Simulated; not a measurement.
# Rb2Cr2Cl5Br, PBE +U: a self-consistent calculation at fixed positions

Program: an electronic-structure code (development build), plane waves with its own PAW datasets. The cell is a crystal's, with a point defect. It was generated, and needn't be a real material.

## Input

Lengths are in Å, energies in eV and positions fractional. Keys for the starting density, mixing and convergence are left out.

```yaml
crystal:
  lattice:
    - [3.739916, 6.498925, 0.007552]
    - [-3.73685, 6.497155, 0.00979]
    - [-0.001919, 0.008588, 6.426271]
  atoms:
    - { symbol: Rb, position: [0.33461, 0.334577, 0.742285] }
    - { symbol: Rb, position: [0.670394, 0.662345, 0.254285] }
    - { symbol: Cr, position: [0.99378, 0.011329, 0.991746], spin: 3.0 }
    - { symbol: Cr, position: [0.998461, 0.009587, 0.518461], spin: 3.0 }
    - { symbol: Cl, position: [0.15947, 0.67509, 0.25929] }
    - { symbol: Cl, position: [0.317771, 0.853643, 0.781138] }
    - { symbol: Cl, position: [0.146981, 0.133816, 0.299601] }
    - { symbol: Cl, position: [0.863131, 0.293676, 0.770862] }
    - { symbol: Br, position: [0.668171, 0.144367, 0.261891] }
    - { symbol: Cl, position: [0.843566, 0.833176, 0.786771] }
kpoints:
  mp_grid: { grid: [3, 3, 3], shift: [0.5, 0.5, 0.5] }
magnetization:
  spin_polarized: true
scf:
  occupations: { method: fermi_dirac }
  lower_state_search: "off"
hamiltonian:
  pseudopotentials: { kind: paw }
  xc: pbe
  hubbard:
    projectors: all-electron-ortho-atomic
    sites: [{ species: Cr, l: d, u_eff: 3.46 }]
total_charge: 2
basis:
  ecutwfc: 420
```

## Result

- Free energy: -21487.1553 eV per cell, -2148.7155 eV per atom (its zero depends on the PAW datasets)
- Energy extrapolated to zero smearing: -21487.1527 eV per cell
- Valence electrons: 86
- k-points at the start of the run: 14
- Spin: collinear
- Total spin moment of the cell: about 6.0 μB

Electrons near each atom are the smooth valence density's integral over a sphere (radii in Å: Rb 1.40, Cr 1.40, Cl 1.28, Br 1.40). The spheres may overlap, only waves up to 11 Å⁻¹ are summed, and the values aren't ionic charges. The spin moments are the program's own, from other spheres that don't overlap.

| Atom | Electrons | Spin moment, μB |
|---|---|---|
| Rb 1 | 7.40 | 0.00 |
| Rb 2 | 7.40 | 0.00 |
| Cr 3 | 12.75 | 3.01 |
| Cr 4 | 12.77 | 2.99 |
| Cl 5 | 6.06 | -0.19 |
| Cl 6 | 6.10 | -0.14 |
| Cl 7 | 6.17 | -0.10 |
| Cl 8 | 6.18 | -0.09 |
| Br 9 | 5.94 | -0.20 |
| Cl 10 | 6.09 | -0.13 |

Long-wave Fourier components of the smooth valence density, as its integral over the cell times exp(-iG·r), in electrons:

| h k l | d, Å | Re | Im |
|---|---|---|---|
| 1 1 0 | 6.498 | 25.3 | -1.22 |
| 1 0 0 | 6.482 | 26.5 | -0.10 |
| 0 1 0 | 6.479 | 27.1 | -1.02 |
| 0 0 1 | 6.426 | 0.23 | 2.28 |
| 1 1 1 | 4.575 | -1.72 | 2.14 |
| 0 1 1 | 4.567 | 4.57 | 4.82 |
| 1 0 1 | 4.566 | 3.02 | 4.57 |
| 1 1 -1 | 4.563 | 3.00 | -0.73 |
| 1 0 -1 | 4.562 | -3.00 | -0.05 |
| 0 1 -1 | 4.559 | -4.23 | -0.03 |
| 2 1 0 | 3.749 | 23.2 | -3.14 |
| 1 2 0 | 3.748 | 22.2 | -5.03 |
| 1 -1 0 | 3.738 | 23.3 | 2.05 |
| 2 2 0 | 3.249 | 0.88 | -4.36 |

This state isn't known to be the ground state.
